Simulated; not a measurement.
# PrPd3B, r2SCAN: a self-consistent calculation at fixed positions

Program: an electronic-structure code (development build), plane waves with its own PAW datasets. The cell is a known structure type with other elements put in, at an estimated volume. It was generated, and needn't be a real material.

## Input

Lengths are in Å, energies in eV and positions fractional. Keys for the starting density, mixing and convergence are left out.

```yaml
crystal:
  lattice:
    - [4.185957, 0.0, 0.0]
    - [0.0, 4.185957, 0.0]
    - [0.0, 0.0, 4.185957]
  atoms:
    - { symbol: Pr, position: [0.0, 0.0, 0.0] }
    - { symbol: Pd, position: [0.0, 0.5, 0.5] }
    - { symbol: Pd, position: [0.5, 0.0, 0.5] }
    - { symbol: Pd, position: [0.5, 0.5, 0.0] }
    - { symbol: B, position: [0.5, 0.5, 0.5] }
kpoints:
  mp_grid: { grid: [4, 4, 4], shift: [0.5, 0.5, 0.5] }
magnetization:
  spin_polarized: false
scf:
  occupations: { method: fermi_dirac }
  lower_state_search: "off"
hamiltonian:
  pseudopotentials: { kind: paw }
  xc: r2scan
basis:
  ecutwfc: 500
```

## Result

- Free energy: -28063.4118 eV per cell, -5612.6824 eV per atom (its zero depends on the PAW datasets)
- Energy extrapolated to zero smearing: -28063.2235 eV per cell
- Valence electrons: 70
- k-points at the start of the run: 4
- Spin: not polarised

Electrons near each atom are the smooth valence density's integral over a sphere (radii in Å: Pr 1.40, Pd 1.40, B 1.15). The spheres may overlap, only waves up to 11 Å⁻¹ are summed, and the values aren't ionic charges.

| Atom | Electrons |
|---|---|
| Pr 1 | 10.55 |
| Pd 2 | 17.70 |
| Pd 3 | 17.70 |
| Pd 4 | 17.70 |
| B 5 | 3.36 |

Long-wave Fourier components of the smooth valence density, as its integral over the cell times exp(-iG·r), in electrons:

| h k l | d, Å | Re | Im |
|---|---|---|---|
| 0 0 1 | 4.186 | -8.16 | 0.00 |
| 0 1 0 | 4.186 | -8.16 | 0.00 |
| 1 0 0 | 4.186 | -8.16 | 0.00 |
| 0 1 1 | 2.960 | -4.76 | 0.00 |
| 0 1 -1 | 2.960 | -4.76 | 0.00 |
| 1 0 1 | 2.960 | -4.76 | 0.00 |
| 1 0 -1 | 2.960 | -4.76 | 0.00 |
| 1 1 0 | 2.960 | -4.76 | 0.00 |
| 1 -1 0 | 2.960 | -4.76 | 0.00 |
| 1 1 1 | 2.417 | 31.4 | 0.00 |
| 1 1 -1 | 2.417 | 31.4 | 0.00 |
| 1 -1 1 | 2.417 | 31.4 | 0.00 |
| 1 -1 -1 | 2.417 | 31.4 | 0.00 |
| 0 0 2 | 2.093 | 26.9 | 0.00 |

This state isn't known to be the ground state.
